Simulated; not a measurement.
# NdAs3, r2SCAN: a self-consistent calculation at fixed positions

Program: an electronic-structure code (development build), plane waves with its own PAW datasets. The cell is a known structure type with other elements put in, then strained and with its atoms displaced. It was generated, and needn't be a real material.

## Input

Lengths are in Å, energies in eV and positions fractional. Keys for the starting density, mixing and convergence are left out.

```yaml
crystal:
  lattice:
    - [4.300037, -0.002656, 0.010563]
    - [-0.002656, 4.287471, -0.001117]
    - [0.010563, -0.001117, 4.293577]
  atoms:
    - { symbol: Nd, position: [0.023755, 0.017448, 0.973536] }
    - { symbol: As, position: [0.009584, 0.497399, 0.476606] }
    - { symbol: As, position: [0.488812, 0.000351, 0.513756] }
    - { symbol: As, position: [0.494712, 0.482762, 0.005424] }
kpoints:
  mp_grid: { grid: [4, 4, 4], shift: [0.5, 0.5, 0.0] }
magnetization:
  spin_polarized: false
scf:
  occupations: { method: fermi_dirac, width: 0.0161 }
  lower_state_search: standard
hamiltonian:
  pseudopotentials: { kind: paw }
  xc: r2scan
basis:
  ecutwfc: 500
```

## Result

- Free energy: -21938.6119 eV per cell, -5484.6530 eV per atom (its zero depends on the PAW datasets)
- Energy extrapolated to zero smearing: -21938.6061 eV per cell
- Valence electrons: 59
- k-points at the start of the run: 32
- Spin: not polarised

Electrons near each atom are the smooth valence density's integral over a sphere (radii in Å: Nd 1.40, As 1.40). The spheres may overlap, only waves up to 11 Å⁻¹ are summed, and the values aren't ionic charges.

| Atom | Electrons |
|---|---|
| Nd 1 | 11.67 |
| As 2 | 14.02 |
| As 3 | 14.04 |
| As 4 | 14.03 |

Long-wave Fourier components of the smooth valence density, as its integral over the cell times exp(-iG·r), in electrons:

| h k l | d, Å | Re | Im |
|---|---|---|---|
| 1 0 0 | 4.300 | -2.87 | -3.40 |
| 0 0 1 | 4.293 | -2.72 | 0.43 |
| 0 1 0 | 4.287 | -2.76 | -2.58 |
| 1 0 1 | 3.046 | -3.52 | -0.95 |
| 1 -1 0 | 3.038 | -3.55 | -0.98 |
| 0 1 -1 | 3.035 | -3.78 | -5.46 |
| 1 1 0 | 3.034 | -3.88 | -0.58 |
| 0 1 1 | 3.033 | -3.65 | 2.15 |
| 1 0 -1 | 3.031 | -3.81 | 0.89 |
| 1 -1 1 | 2.485 | 31.0 | 0.17 |
| 1 1 1 | 2.482 | 30.9 | 1.20 |
| 1 -1 -1 | 2.475 | 30.5 | -1.91 |
| 1 1 -1 | 2.474 | 30.1 | -0.83 |
| 2 0 0 | 2.150 | 26.3 | -0.44 |

This state isn't known to be the ground state.
